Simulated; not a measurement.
# Sb2I6Br, PBE: a self-consistent calculation at fixed positions

Program: an electronic-structure code (development build), plane waves with its own PAW datasets. The cell is a crystal's, with a point defect. It was generated, and needn't be a real material.

## Input

Lengths are in Å, energies in eV and positions fractional. Keys for the starting density, mixing and convergence are left out.

```yaml
crystal:
  lattice:
    - [3.858517, 6.713992, 0.020707]
    - [-3.821724, 6.69275, -0.015542]
    - [0.021497, -4.466136, 7.238157]
  atoms:
    - { symbol: Sb, position: [0.171504, 0.215629, 0.552054] }
    - { symbol: Sb, position: [0.7762, 0.903022, 0.473198] }
    - { symbol: I, position: [0.385236, 0.099858, 0.219643] }
    - { symbol: I, position: [0.70967, 0.442141, 0.274572] }
    - { symbol: I, position: [0.085836, 0.739222, 0.231401] }
    - { symbol: I, position: [0.568518, 0.970175, 0.829007] }
    - { symbol: I, position: [0.29103, 0.564411, 0.774447] }
    - { symbol: I, position: [0.900647, 0.245727, 0.748977] }
    - { symbol: Br, position: [0.42166, 0.69492, 0.143516] }
kpoints:
  mp_grid: { grid: [3, 3, 3], shift: [0.5, 0.0, 0.0] }
magnetization:
  spin_polarized: false
scf:
  occupations: { method: fermi_dirac }
  lower_state_search: "off"
hamiltonian:
  pseudopotentials: { kind: paw }
  xc: pbe
total_charge: -1
basis:
  ecutwfc: 420
```

## Result

- Free energy: -60820.6937 eV per cell, -6757.8549 eV per atom (its zero depends on the PAW datasets)
- Energy extrapolated to zero smearing: -60820.5992 eV per cell
- Valence electrons: 140
- k-points at the start of the run: 14
- Spin: not polarised

Electrons near each atom are the smooth valence density's integral over a sphere (radii in Å: Sb 1.40, I 1.40, Br 1.40). The spheres may overlap, only waves up to 11 Å⁻¹ are summed, and the values aren't ionic charges.

| Atom | Electrons |
|---|---|
| Sb 1 | 12.89 |
| Sb 2 | 12.85 |
| I 3 | 15.10 |
| I 4 | 15.21 |
| I 5 | 15.06 |
| I 6 | 15.07 |
| I 7 | 15.13 |
| I 8 | 15.07 |
| Br 9 | 6.48 |

Long-wave Fourier components of the smooth valence density, as its integral over the cell times exp(-iG·r), in electrons:

| h k l | d, Å | Re | Im |
|---|---|---|---|
| 0 0 1 | 7.240 | -10.2 | -4.05 |
| 1 1 -1 | 6.404 | 9.88 | 1.90 |
| 1 0 0 | 6.400 | -4.26 | -3.88 |
| 0 1 0 | 6.343 | 9.95 | -5.23 |
| 1 1 0 | 5.706 | -6.80 | 2.74 |
| 0 1 -1 | 5.690 | -21.1 | 7.52 |
| 1 0 -1 | 5.668 | -18.2 | -10.8 |
| 1 0 1 | 4.231 | -14.6 | -3.45 |
| 1 1 -2 | 4.218 | -10.2 | 5.26 |
| 0 1 1 | 4.189 | 10.1 | 12.0 |
| 2 1 -1 | 3.872 | -19.2 | -6.90 |
| 1 2 -1 | 3.853 | -23.3 | -6.85 |
| 1 -1 0 | 3.840 | -12.6 | 9.48 |
| 0 1 -2 | 3.649 | 22.2 | -0.56 |

This state isn't known to be the ground state.
